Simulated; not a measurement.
# NbF6Cs2Tl, PBE: a self-consistent calculation at fixed positions

Program: an electronic-structure code (development build), plane waves with its own PAW datasets. The cell is a known structure type with other elements put in, then strained and with its atoms displaced. It was generated, and needn't be a real material.

## Input

Lengths are in Å, energies in eV and positions fractional. Keys for the starting density, mixing and convergence are left out.

```yaml
crystal:
  lattice:
    - [0.030847, 4.645667, 4.668513]
    - [4.744459, 0.008946, 4.690415]
    - [4.756128, 4.679236, -0.002723]
  atoms:
    - { symbol: Nb, position: [0.993477, 0.99784, 0.008307] }
    - { symbol: F, position: [0.794325, 0.202962, 0.207671] }
    - { symbol: F, position: [0.200875, 0.787656, 0.216651] }
    - { symbol: F, position: [0.214165, 0.785431, 0.783332] }
    - { symbol: F, position: [0.801367, 0.206969, 0.788484] }
    - { symbol: F, position: [0.212696, 0.202908, 0.802818] }
    - { symbol: F, position: [0.790452, 0.793176, 0.20726] }
    - { symbol: Cs, position: [0.252552, 0.250052, 0.251648] }
    - { symbol: Cs, position: [0.760223, 0.747285, 0.736084] }
    - { symbol: Tl, position: [0.49845, 0.506308, 0.500206] }
kpoints:
  mp_grid: { grid: [4, 4, 4], shift: [0.5, 0.5, 0.0] }
magnetization:
  spin_polarized: false
scf:
  occupations: { method: fermi_dirac }
  lower_state_search: "off"
hamiltonian:
  pseudopotentials: { kind: paw }
  xc: pbe
basis:
  ecutwfc: 420
```

## Result

- Free energy: -32195.8434 eV per cell, -3219.5843 eV per atom (its zero depends on the PAW datasets)
- Energy extrapolated to zero smearing: -32195.6629 eV per cell
- Valence electrons: 86
- k-points at the start of the run: 32
- Spin: not polarised

Electrons near each atom are the smooth valence density's integral over a sphere (radii in Å: Nb 1.40, F 0.96, Cs 1.40, Tl 1.40). The spheres may overlap, only waves up to 11 Å⁻¹ are summed, and the values aren't ionic charges.

| Atom | Electrons |
|---|---|
| Nb 1 | 12.30 |
| F 2 | 6.75 |
| F 3 | 6.75 |
| F 4 | 6.71 |
| F 5 | 6.75 |
| F 6 | 6.73 |
| F 7 | 6.76 |
| Cs 8 | 6.69 |
| Cs 9 | 6.69 |
| Tl 10 | 11.19 |

Long-wave Fourier components of the smooth valence density, as its integral over the cell times exp(-iG·r), in electrons:

| h k l | d, Å | Re | Im |
|---|---|---|---|
| 0 0 1 | 5.435 | 9.06 | -0.57 |
| 1 1 1 | 5.431 | 10.1 | 0.36 |
| 0 1 0 | 5.417 | 9.99 | 0.77 |
| 1 0 0 | 5.383 | 10.6 | 0.10 |
| 0 1 1 | 4.735 | 22.7 | -2.23 |
| 1 1 0 | 4.681 | 22.8 | 0.79 |
| 1 0 1 | 4.658 | 22.9 | -0.27 |
| 1 1 2 | 3.336 | 13.6 | -1.44 |
| 1 2 1 | 3.336 | 13.7 | -0.76 |
| 1 0 -1 | 3.322 | 13.6 | 0.63 |
| 0 1 -1 | 3.310 | 13.9 | -0.70 |
| 1 -1 0 | 3.305 | 13.9 | 0.82 |
| 2 1 1 | 3.293 | 13.9 | 0.57 |
| 1 2 2 | 2.857 | -2.86 | -0.69 |

This state isn't known to be the ground state.
